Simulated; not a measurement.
# RuNaO2, a composed functional: a self-consistent calculation at fixed positions

Program: an electronic-structure code (development build), plane waves with its own PAW datasets. The cell is disordered. It was generated, and needn't be a real material.

## Input

Lengths are in Å, energies in eV and positions fractional. Keys for the starting density, mixing and convergence are left out.

```yaml
crystal:
  lattice:
    - [3.459417, 0.277715, 0.110698]
    - [-0.273017, 3.414248, -0.329905]
    - [0.25699, -0.336272, 3.732075]
  atoms:
    - { symbol: Ru, position: [0.130437, 0.823633, 0.384132] }
    - { symbol: Na, position: [0.570972, 0.240041, 0.794608] }
    - { symbol: O, position: [0.919493, 0.757875, 0.896469] }
    - { symbol: O, position: [0.643957, 0.594555, 0.291151] }
kpoints:
  mp_grid: { grid: [5, 5, 5], shift: [0.5, 0.0, 0.0] }
magnetization:
  spin_polarized: false
scf:
  occupations: { method: fermi_dirac }
  lower_state_search: "off"
hamiltonian:
  pseudopotentials: { kind: paw }
  xc: { exchange: r2scan, correlation: pbe }
basis:
  ecutwfc: 500
```

## Result

- Free energy: -8511.5093 eV per cell, -2127.8773 eV per atom (its zero depends on the PAW datasets)
- Energy extrapolated to zero smearing: -8511.4709 eV per cell
- Valence electrons: 37
- k-points at the start of the run: 63
- Spin: not polarised

Electrons near each atom are the smooth valence density's integral over a sphere (radii in Å: Ru 1.40, Na 1.40, O 0.95). The spheres may overlap, only waves up to 11 Å⁻¹ are summed, and the values aren't ionic charges.

| Atom | Electrons |
|---|---|
| Ru 1 | 15.58 |
| Na 2 | 8.90 |
| O 3 | 5.70 |
| O 4 | 5.78 |

Long-wave Fourier components of the smooth valence density, as the integral over the cell of the density times exp(-iG·r), in electrons:

| h k l | d, Å | Re | Im |
|---|---|---|---|
| 0 0 1 | 3.672 | -3.67 | -2.23 |
| 1 0 0 | 3.457 | 2.26 | 1.29 |
| 0 1 0 | 3.378 | 1.38 | 9.74 |
| 0 1 -1 | 2.761 | -12.9 | -6.21 |
| 1 0 1 | 2.644 | -7.39 | 1.50 |
| 1 1 0 | 2.435 | 8.27 | 7.38 |
| 1 0 -1 | 2.407 | 2.31 | 10.1 |
| 1 -1 0 | 2.398 | -0.04 | -16.6 |
| 0 1 1 | 2.280 | 8.16 | -2.77 |
| 1 -1 1 | 2.221 | 2.89 | -1.70 |
| 1 1 -1 | 2.099 | 3.44 | 6.39 |
| 1 1 1 | 1.966 | -12.5 | 0.29 |
| 1 -1 -1 | 1.846 | -0.57 | 3.48 |
| 0 0 2 | 1.836 | -5.26 | 11.6 |

This state isn't known to be the ground state.
